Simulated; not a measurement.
# OsCl4, r2SCAN: a self-consistent calculation at fixed positions

Program: an electronic-structure code (development build), plane waves with its own PAW datasets. The cell is a crystal's, with a point defect. It was generated, and needn't be a real material.

## Input

Lengths are in Å, energies in eV and positions fractional. Keys for the starting density, mixing and convergence are left out.

```yaml
crystal:
  lattice:
    - [3.945358, 4.064181, 0.035395]
    - [3.989508, -4.106226, -0.009428]
    - [-0.011658, -0.019165, -3.515219]
  atoms:
    - { symbol: Os, position: [0.18755, 0.808208, 0.51054] }
    - { symbol: Cl, position: [0.804955, 0.187767, 0.498133] }
    - { symbol: Cl, position: [0.008772, 0.001997, 0.996354] }
    - { symbol: Cl, position: [0.290026, 0.275385, 0.989278] }
    - { symbol: Cl, position: [0.70872, 0.705848, 0.012594] }
kpoints:
  mp_grid: { grid: [3, 3, 5], shift: [0.0, 0.0, 0.0] }
magnetization:
  spin_polarized: false
scf:
  occupations: { method: fermi_dirac }
  lower_state_search: "off"
hamiltonian:
  pseudopotentials: { kind: paw }
  xc: r2scan
basis:
  ecutwfc: 500
```

## Result

- Free energy: -15724.6726 eV per cell, -3144.9345 eV per atom (its zero depends on the PAW datasets)
- Energy extrapolated to zero smearing: -15724.6122 eV per cell
- Valence electrons: 44
- k-points at the start of the run: 23
- Spin: not polarised

Electrons near each atom are the smooth valence density's integral over a sphere (radii in Å: Os 1.40, Cl 1.28). The spheres may overlap, only waves up to 11 Å⁻¹ are summed, and the values aren't ionic charges.

| Atom | Electrons |
|---|---|
| Os 1 | 14.46 |
| Cl 2 | 6.25 |
| Cl 3 | 6.48 |
| Cl 4 | 6.12 |
| Cl 5 | 6.08 |

Long-wave Fourier components of the smooth valence density, as its integral over the cell times exp(-iG·r), in electrons:

| h k l | d, Å | Re | Im |
|---|---|---|---|
| 0 1 0 | 5.723 | 10.1 | 6.81 |
| 1 0 0 | 5.662 | 9.73 | -7.02 |
| 1 -1 0 | 4.085 | 2.25 | -5.48 |
| 1 1 0 | 3.967 | 12.1 | -0.34 |
| 0 0 1 | 3.515 | -2.36 | 0.68 |
| 1 0 -1 | 3.003 | -4.20 | 4.50 |
| 0 1 1 | 2.999 | -2.88 | -4.92 |
| 0 1 -1 | 2.991 | -2.64 | -5.48 |
| 1 0 1 | 2.970 | -2.01 | 5.09 |
| 0 2 0 | 2.861 | -11.4 | 2.96 |
| 2 0 0 | 2.831 | -11.0 | -4.65 |
| 1 -1 -1 | 2.679 | 15.8 | 3.36 |
| 1 -1 1 | 2.650 | 16.3 | 2.66 |
| 1 1 -1 | 2.640 | -12.9 | -1.43 |

This state isn't known to be the ground state.
